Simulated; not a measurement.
# SrCd2Sb2, r2SCAN: a self-consistent calculation at fixed positions

Program: an electronic-structure code (development build), plane waves with its own PAW datasets. The cell is disordered. It was generated, and needn't be a real material.

## Input

Lengths are in Å, energies in eV and positions fractional. Keys for the starting density, mixing and convergence are left out.

```yaml
crystal:
  lattice:
    - [5.0996, 0.243495, -0.64862]
    - [-1.084219, 5.546516, 0.763414]
    - [-0.24341, 0.424248, 5.723195]
  atoms:
    - { symbol: Sr, position: [0.937266, 0.044487, 0.990085] }
    - { symbol: Cd, position: [0.032482, 0.765294, 0.568569] }
    - { symbol: Cd, position: [0.782679, 0.298802, 0.403743] }
    - { symbol: Sb, position: [0.425108, 0.404066, 0.716651] }
    - { symbol: Sb, position: [0.393091, 0.648025, 0.126023] }
kpoints:
  mp_grid: { grid: [4, 3, 3], shift: [0.5, 0.5, 0.5] }
magnetization:
  spin_polarized: false
scf:
  occupations: { method: fermi_dirac }
  lower_state_search: "off"
hamiltonian:
  pseudopotentials: { kind: paw }
  xc: r2scan
basis:
  ecutwfc: 500
```

## Result

- Free energy: -33090.6120 eV per cell, -6618.1224 eV per atom (its zero depends on the PAW datasets)
- Energy extrapolated to zero smearing: -33090.5762 eV per cell
- Valence electrons: 80
- k-points at the start of the run: 18
- Spin: not polarised

Electrons near each atom are the smooth valence density's integral over a sphere (radii in Å: Sr 1.40, Cd 1.40, Sb 1.40). The spheres may overlap, only waves up to 11 Å⁻¹ are summed, and the values aren't ionic charges.

| Atom | Electrons |
|---|---|
| Sr 1 | 8.01 |
| Cd 2 | 18.66 |
| Cd 3 | 18.68 |
| Sb 4 | 13.04 |
| Sb 5 | 13.03 |

Long-wave Fourier components of the smooth valence density, as its integral over the cell times exp(-iG·r), in electrons:

| h k l | d, Å | Re | Im |
|---|---|---|---|
| 0 0 1 | 5.561 | -16.7 | 1.16 |
| 0 1 0 | 5.525 | -14.2 | 1.63 |
| 1 0 0 | 5.034 | 6.48 | 2.96 |
| 0 1 1 | 4.361 | 3.28 | 3.56 |
| 1 0 -1 | 4.011 | -25.1 | -12.8 |
| 1 -1 0 | 3.986 | -2.16 | -3.97 |
| 1 -1 -1 | 3.698 | 1.93 | 7.51 |
| 0 1 -1 | 3.590 | 7.85 | 3.98 |
| 1 0 1 | 3.504 | -4.93 | -9.08 |
| 1 1 0 | 3.503 | 36.9 | 13.7 |
| 1 1 1 | 3.002 | -21.9 | -15.6 |
| 1 1 -1 | 2.927 | 14.2 | -2.22 |
| 1 -1 1 | 2.918 | 25.4 | 37.7 |
| 0 0 2 | 2.780 | 9.28 | -9.01 |

This state isn't known to be the ground state.
